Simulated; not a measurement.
# Ag6S8P2, PBE: a self-consistent calculation at fixed positions

Program: an electronic-structure code (development build), plane waves with its own PAW datasets. The cell is a known structure type with other elements put in, then strained and with its atoms displaced. It was generated, and needn't be a real material.

## Input

Lengths are in Å, energies in eV and positions fractional. Keys for the starting density, mixing and convergence are left out.

```yaml
crystal:
  lattice:
    - [7.70708, 0.009012, 0.024081]
    - [0.007843, 6.651828, -0.002067]
    - [0.020124, -0.001985, 6.385858]
  atoms:
    - { symbol: Ag, position: [0.47899, 0.376857, 0.587337] }
    - { symbol: Ag, position: [0.994276, 0.63552, 0.073996] }
    - { symbol: Ag, position: [0.258279, 0.817309, 0.541187] }
    - { symbol: Ag, position: [0.238366, 0.190661, 0.107406] }
    - { symbol: Ag, position: [0.7569, 0.829027, 0.59419] }
    - { symbol: Ag, position: [0.758337, 0.172454, 0.089053] }
    - { symbol: S, position: [0.266012, 0.154374, 0.673291] }
    - { symbol: S, position: [0.238359, 0.855818, 0.195189] }
    - { symbol: S, position: [0.766913, 0.170753, 0.682886] }
    - { symbol: S, position: [0.754128, 0.840267, 0.209644] }
    - { symbol: S, position: [0.011546, 0.323399, 0.293116] }
    - { symbol: S, position: [0.479803, 0.67745, 0.756701] }
    - { symbol: S, position: [0.98168, 0.644701, 0.714351] }
    - { symbol: S, position: [0.490498, 0.347738, 0.213791] }
    - { symbol: P, position: [0.012289, 0.302207, 0.593009] }
    - { symbol: P, position: [0.481847, 0.707255, 0.083504] }
kpoints:
  mp_grid: { grid: [3, 3, 3], shift: [0.5, 0.0, 0.0] }
magnetization:
  spin_polarized: false
scf:
  occupations: { method: fermi_dirac }
  lower_state_search: "off"
hamiltonian:
  pseudopotentials: { kind: paw }
  xc: pbe
basis:
  ecutwfc: 420
```

## Result

- Free energy: -54269.6717 eV per cell, -3391.8545 eV per atom (its zero depends on the PAW datasets)
- Energy extrapolated to zero smearing: -54269.6301 eV per cell
- Valence electrons: 172
- k-points at the start of the run: 14
- Spin: not polarised

Electrons near each atom are the smooth valence density's integral over a sphere (radii in Å: Ag 1.40, S 1.32, P 1.39). The spheres may overlap, only waves up to 11 Å⁻¹ are summed, and the values aren't ionic charges.

| Atom | Electrons |
|---|---|
| Ag 1 | 18.34 |
| Ag 2 | 18.22 |
| Ag 3 | 18.33 |
| Ag 4 | 18.36 |
| Ag 5 | 18.31 |
| Ag 6 | 18.14 |
| S 7 | 5.47 |
| S 8 | 5.60 |
| S 9 | 5.44 |
| S 10 | 5.38 |
| S 11 | 5.80 |
| S 12 | 5.63 |
| S 13 | 5.47 |
| S 14 | 5.38 |
| P 15 | 5.08 |
| P 16 | 4.55 |

Long-wave Fourier components of the smooth valence density, as the integral over the cell of the density times exp(-iG·r), in electrons:

| h k l | d, Å | Re | Im |
|---|---|---|---|
| 1 0 0 | 7.707 | 2.78 | -3.17 |
| 0 1 0 | 6.652 | 4.18 | 0.07 |
| 0 0 1 | 6.386 | -4.59 | -4.79 |
| 1 1 0 | 5.042 | -0.97 | 18.2 |
| 1 -1 0 | 5.030 | 3.96 | -11.0 |
| 1 0 1 | 4.932 | 15.6 | -8.19 |
| 1 0 -1 | 4.902 | 26.5 | 18.7 |
| 0 1 -1 | 4.608 | 13.6 | -14.9 |
| 0 1 1 | 4.605 | -16.2 | -22.7 |
| 1 1 1 | 3.964 | -17.8 | 6.66 |
| 1 -1 1 | 3.960 | -15.6 | 8.67 |
| 1 1 -1 | 3.950 | -10.9 | -4.42 |
| 1 -1 -1 | 3.942 | -12.0 | -9.90 |
| 2 0 0 | 3.853 | -24.8 | 10.1 |

This state isn't known to be the ground state.
